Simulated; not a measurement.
# SnTl2As2S6, r2SCAN: a self-consistent calculation at fixed positions

Program: an electronic-structure code (development build), plane waves with its own PAW datasets. The cell is a slab in vacuum. It was generated, and needn't be a real material.

## Input

Lengths are in Å, energies in eV and positions fractional. Keys for the starting density, mixing and convergence are left out.

```yaml
crystal:
  lattice:
    - [7.23888, 0.0, 0.0]
    - [0.142008, 6.810904, 0.0]
    - [0.0, 0.0, 22.18896634]
  atoms:
    - { symbol: Sn, position: [0.990567, 0.973145, 0.38307328] }
    - { symbol: Tl, position: [0.364384, 0.949542, 0.56126573] }
    - { symbol: Tl, position: [0.604318, 0.452662, 0.47398709] }
    - { symbol: As, position: [0.906206, 0.955687, 0.55952846] }
    - { symbol: As, position: [0.05744, 0.445696, 0.47267322] }
    - { symbol: S, position: [0.767873, 0.985772, 0.47416584] }
    - { symbol: S, position: [0.734762, 0.165887, 0.61692673] }
    - { symbol: S, position: [0.733404, 0.663032, 0.59526481] }
    - { symbol: S, position: [0.215179, 0.410336, 0.56261255] }
    - { symbol: S, position: [0.22668, 0.229358, 0.42150326] }
    - { symbol: S, position: [0.225349, 0.733889, 0.43592861] }
kpoints:
  mp_grid: { grid: [3, 3, 1], shift: [0.0, 0.0, 0.0] }
magnetization:
  spin_polarized: false
scf:
  occupations: { method: fermi_dirac }
  lower_state_search: "off"
hamiltonian:
  pseudopotentials: { kind: paw }
  xc: r2scan
efield:
  axis: 3
  dipole_correction: true
basis:
  ecutwfc: 500
```

## Result

- Free energy: -44119.8967 eV per cell, -4010.8997 eV per atom (its zero depends on the PAW datasets)
- Energy extrapolated to zero smearing: -44119.7669 eV per cell
- Valence electrons: 106
- k-points at the start of the run: 5
- Spin: not polarised

Electrons near each atom are the smooth valence density's integral over a sphere (radii in Å: Sn 1.40, Tl 1.40, As 1.40, S 1.32). The spheres may overlap, only waves up to 11 Å⁻¹ are summed, and the values aren't ionic charges.

| Atom | Electrons |
|---|---|
| Sn 1 | 12.10 |
| Tl 2 | 11.09 |
| Tl 3 | 11.11 |
| As 4 | 14.10 |
| As 5 | 14.03 |
| S 6 | 5.40 |
| S 7 | 5.09 |
| S 8 | 4.98 |
| S 9 | 5.12 |
| S 10 | 5.33 |
| S 11 | 5.19 |

Long-wave Fourier components of the smooth valence density, as its integral over the cell times exp(-iG·r), in electrons:

| h k l | d, Å | Re | Im |
|---|---|---|---|
| 0 0 1 | 22.189 | -94.4 | -0.09 |
| 0 0 2 | 11.095 | 64.9 | -0.68 |
| 0 0 3 | 7.396 | -30.0 | 2.22 |
| 1 0 0 | 7.237 | 22.4 | 2.00 |
| 1 0 1 | 6.881 | -25.6 | -9.43 |
| 1 0 -1 | 6.881 | -11.8 | 7.51 |
| 0 1 0 | 6.811 | 12.9 | -0.85 |
| 0 1 1 | 6.511 | -9.82 | 3.15 |
| 0 1 -1 | 6.511 | -7.08 | -1.19 |
| 1 0 2 | 6.062 | 20.0 | 10.9 |
| 1 0 -2 | 6.062 | -0.64 | -13.2 |
| 0 1 2 | 5.804 | 0.94 | -8.47 |
| 0 1 -2 | 5.804 | -6.11 | 5.49 |
| 0 0 4 | 5.547 | 2.06 | -3.43 |

This state isn't known to be the ground state.
